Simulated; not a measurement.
# B2N4Li6, PBEsol: a self-consistent calculation at fixed positions

Program: an electronic-structure code (development build), plane waves with its own PAW datasets. The cell is strained, with displaced atoms. It was generated, and needn't be a real material.

## Input

Lengths are in Å, energies in eV and positions fractional. Keys for the starting density, mixing and convergence are left out.

```yaml
crystal:
  lattice:
    - [4.778357, 0.008988, 0.012214]
    - [0.008988, 4.839934, 0.012235]
    - [0.013833, 0.013857, 5.365317]
  atoms:
    - { symbol: B, position: [0.017595, 0.993659, 0.005065] }
    - { symbol: B, position: [0.499458, 0.472058, 0.489156] }
    - { symbol: "N", position: [0.310758, 0.288193, 0.520631] }
    - { symbol: "N", position: [0.194228, 0.794825, 0.0] }
    - { symbol: "N", position: [0.71201, 0.703956, 0.513843] }
    - { symbol: "N", position: [0.796314, 0.208321, 0.006988] }
    - { symbol: Li, position: [0.982967, 0.493708, 0.228086] }
    - { symbol: Li, position: [0.993451, 0.508275, 0.752843] }
    - { symbol: Li, position: [0.500892, 0.021334, 0.25444] }
    - { symbol: Li, position: [0.499427, 0.987418, 0.767054] }
    - { symbol: Li, position: [0.005151, 0.018061, 0.497971] }
    - { symbol: Li, position: [0.512167, 0.490114, 0.989405] }
kpoints:
  mp_grid: { grid: [4, 4, 4], shift: [0.0, 0.5, 0.0] }
magnetization:
  spin_polarized: false
scf:
  occupations: { method: fermi_dirac }
  lower_state_search: "off"
hamiltonian:
  pseudopotentials: { kind: paw }
  xc: pbesol
basis:
  ecutwfc: 420
```

## Result

- Free energy: -3046.1848 eV per cell, -253.8487 eV per atom (its zero depends on the PAW datasets)
- Energy extrapolated to zero smearing: -3046.1848 eV per cell
- Valence electrons: 44
- k-points at the start of the run: 32
- Spin: not polarised

Electrons near each atom are the smooth valence density's integral over a sphere (radii in Å: B 1.15, N 1.02, Li 1.40). The spheres may overlap, only waves up to 11 Å⁻¹ are summed, and the values aren't ionic charges.

| Atom | Electrons |
|---|---|
| B 1 | 4.22 |
| B 2 | 4.10 |
| N 3 | 5.15 |
| N 4 | 5.15 |
| N 5 | 4.85 |
| N 6 | 4.94 |
| Li 7 | 3.11 |
| Li 8 | 3.14 |
| Li 9 | 3.07 |
| Li 10 | 3.12 |
| Li 11 | 3.01 |
| Li 12 | 3.06 |

Long-wave Fourier components of the smooth valence density, as its integral over the cell times exp(-iG·r), in electrons:

| h k l | d, Å | Re | Im |
|---|---|---|---|
| 0 0 1 | 5.365 | 0.59 | 0.72 |
| 0 1 0 | 4.840 | 0.05 | -0.85 |
| 1 0 0 | 4.778 | 0.07 | 0.57 |
| 0 1 1 | 3.603 | 2.57 | 0.08 |
| 0 1 -1 | 3.585 | 3.82 | 0.89 |
| 1 0 1 | 3.577 | 4.67 | -0.42 |
| 1 0 -1 | 3.559 | 3.74 | 0.40 |
| 1 1 0 | 3.407 | 0.08 | 0.15 |
| 1 -1 0 | 3.394 | 0.03 | -2.06 |
| 1 1 1 | 2.885 | 12.3 | -1.10 |
| 1 -1 1 | 2.868 | -13.0 | 0.84 |
| 1 -1 -1 | 2.868 | -12.7 | -0.81 |
| 1 1 -1 | 2.866 | 12.1 | 0.52 |
| 0 0 2 | 2.683 | 11.0 | -1.22 |

This state isn't known to be the ground state.
